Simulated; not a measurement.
# F10Si2B2, a composed functional: a self-consistent calculation at fixed positions

Program: an electronic-structure code (development build), plane waves with its own PAW datasets. The cell is a known structure type with other elements put in, at an estimated volume. It was generated, and needn't be a real material.

## Input

Lengths are in Å, energies in eV and positions fractional. Keys for the starting density, mixing and convergence are left out.

```yaml
crystal:
  lattice:
    - [6.637945, 0.0, 0.0]
    - [0.0, 6.637945, 0.0]
    - [0.0, 0.0, 3.974742]
  atoms:
    - { symbol: F, position: [0.3136, 0.5914, 0.1984] }
    - { symbol: F, position: [0.9086, 0.3136, 0.1984] }
    - { symbol: F, position: [0.1864, 0.9086, 0.1984] }
    - { symbol: F, position: [0.5914, 0.1864, 0.1984] }
    - { symbol: F, position: [0.6864, 0.4086, 0.8016] }
    - { symbol: F, position: [0.0914, 0.6864, 0.8016] }
    - { symbol: F, position: [0.8136, 0.0914, 0.8016] }
    - { symbol: F, position: [0.4086, 0.8136, 0.8016] }
    - { symbol: F, position: [0.25, 0.25, 0.6934] }
    - { symbol: F, position: [0.75, 0.75, 0.3066] }
    - { symbol: Si, position: [0.25, 0.25, 0.19236] }
    - { symbol: Si, position: [0.75, 0.75, 0.80764] }
    - { symbol: B, position: [0.25, 0.75, 0.0] }
    - { symbol: B, position: [0.75, 0.25, 0.0] }
kpoints:
  mp_grid: { grid: [3, 3, 5], shift: [0.5, 0.5, 0.0] }
magnetization:
  spin_polarized: false
scf:
  occupations: { method: methfessel_paxton, width: 0.2216 }
  lower_state_search: "off"
hamiltonian:
  pseudopotentials: { kind: paw }
  xc: { exchange: r2scan, correlation: pbe }
basis:
  ecutwfc: 500
```

## Result

- Free energy: -9693.3577 eV per cell, -692.3827 eV per atom (its zero depends on the PAW datasets)
- Energy extrapolated to zero smearing: -9693.3577 eV per cell
- Valence electrons: 84
- k-points at the start of the run: 9
- Spin: not polarised

Electrons near each atom are the smooth valence density's integral over a sphere (radii in Å: F 0.96, Si 1.40, B 1.15). The spheres may overlap, only waves up to 11 Å⁻¹ are summed, and the values aren't ionic charges.

| Atom | Electrons |
|---|---|
| F 1 | 6.89 |
| F 2 | 6.89 |
| F 3 | 6.89 |
| F 4 | 6.89 |
| F 5 | 6.89 |
| F 6 | 6.89 |
| F 7 | 6.89 |
| F 8 | 6.89 |
| F 9 | 6.76 |
| F 10 | 6.76 |
| Si 11 | 2.88 |
| Si 12 | 2.88 |
| B 13 | 6.44 |
| B 14 | 6.44 |

Long-wave Fourier components of the smooth valence density, as its integral over the cell times exp(-iG·r), in electrons:

| h k l | d, Å | Re | Im |
|---|---|---|---|
| 1 1 0 | 4.694 | 12.3 | 0.00 |
| 1 -1 0 | 4.694 | -12.3 | 0.00 |
| 0 0 1 | 3.975 | 15.5 | 0.00 |
| 0 1 1 | 3.410 | 0.37 | 0.00 |
| 0 1 -1 | 3.410 | -0.37 | 0.00 |
| 1 0 1 | 3.410 | 0.37 | 0.00 |
| 1 0 -1 | 3.410 | -0.37 | 0.00 |
| 0 2 0 | 3.319 | -22.9 | 0.00 |
| 2 0 0 | 3.319 | -22.9 | 0.00 |
| 1 1 1 | 3.033 | 12.3 | 0.00 |
| 1 1 -1 | 3.033 | 12.3 | 0.00 |
| 1 -1 1 | 3.033 | -12.3 | 0.00 |
| 1 -1 -1 | 3.033 | -12.3 | 0.00 |
| 0 2 1 | 2.548 | -0.27 | 0.00 |

This state isn't known to be the ground state.
